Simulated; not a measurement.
# F6NaBiCs2, a composed functional: a self-consistent calculation at fixed positions

Program: an electronic-structure code (development build), plane waves with its own PAW datasets. The cell is strained, with displaced atoms. It was generated, and needn't be a real material.

## Input

Lengths are in Å, energies in eV and positions fractional. Keys for the starting density, mixing and convergence are left out.

```yaml
crystal:
  lattice:
    - [0.107045, 4.515468, 4.738471]
    - [4.777062, 0.057902, 4.787615]
    - [4.720597, 4.508147, 0.114367]
  atoms:
    - { symbol: F, position: [0.772908, 0.237411, 0.235018] }
    - { symbol: F, position: [0.230137, 0.764781, 0.234671] }
    - { symbol: F, position: [0.227495, 0.766388, 0.761579] }
    - { symbol: F, position: [0.736981, 0.259066, 0.758782] }
    - { symbol: F, position: [0.235676, 0.238738, 0.770536] }
    - { symbol: F, position: [0.763495, 0.771816, 0.234332] }
    - { symbol: Na, position: [0.497448, 0.508365, 0.493489] }
    - { symbol: Bi, position: [0.001687, 0.999863, 0.006952] }
    - { symbol: Cs, position: [0.234663, 0.248524, 0.263244] }
    - { symbol: Cs, position: [0.749625, 0.76084, 0.741569] }
kpoints:
  mp_grid: { grid: [4, 4, 4], shift: [0.5, 0.0, 0.5] }
magnetization:
  spin_polarized: false
scf:
  occupations: { method: fermi_dirac }
  lower_state_search: "off"
hamiltonian:
  pseudopotentials: { kind: paw }
  xc: { exchange: { rpw86: 0.9, slater: 0.1 }, correlation: vwn5 }
basis:
  ecutwfc: 420
```

## Result

- Free energy: -30497.0670 eV per cell, -3049.7067 eV per atom (its zero depends on the PAW datasets)
- Energy extrapolated to zero smearing: -30497.0670 eV per cell
- Valence electrons: 84
- k-points at the start of the run: 32
- Spin: not polarised

Electrons near each atom are the smooth valence density's integral over a sphere (radii in Å: F 0.96, Na 1.40, Bi 1.40, Cs 1.40). The spheres may overlap, only waves up to 11 Å⁻¹ are summed, and the values aren't ionic charges.

| Atom | Electrons |
|---|---|
| F 1 | 6.71 |
| F 2 | 6.75 |
| F 3 | 6.70 |
| F 4 | 6.70 |
| F 5 | 6.71 |
| F 6 | 6.71 |
| Na 7 | 8.27 |
| Bi 8 | 12.80 |
| Cs 9 | 6.68 |
| Cs 10 | 6.68 |

Long-wave Fourier components of the smooth valence density, as its integral over the cell times exp(-iG·r), in electrons:

| h k l | d, Å | Re | Im |
|---|---|---|---|
| 1 1 1 | 5.445 | 6.01 | -0.56 |
| 0 1 0 | 5.353 | 6.98 | 0.25 |
| 1 0 0 | 5.285 | 7.52 | -0.14 |
| 0 0 1 | 5.274 | 6.42 | -0.68 |
| 1 1 0 | 4.703 | 20.8 | -0.02 |
| 0 1 1 | 4.693 | 20.7 | -1.39 |
| 1 0 1 | 4.482 | 20.6 | -2.11 |
| 1 2 1 | 3.381 | 11.6 | -0.20 |
| 2 1 1 | 3.268 | 11.1 | -1.31 |
| 1 0 -1 | 3.266 | 11.2 | 1.44 |
| 1 1 2 | 3.259 | 10.9 | -2.15 |
| 1 -1 0 | 3.224 | 11.1 | -0.82 |
| 0 1 -1 | 3.223 | 10.9 | 0.65 |
| 2 2 1 | 2.864 | -0.68 | 0.07 |

This state isn't known to be the ground state.
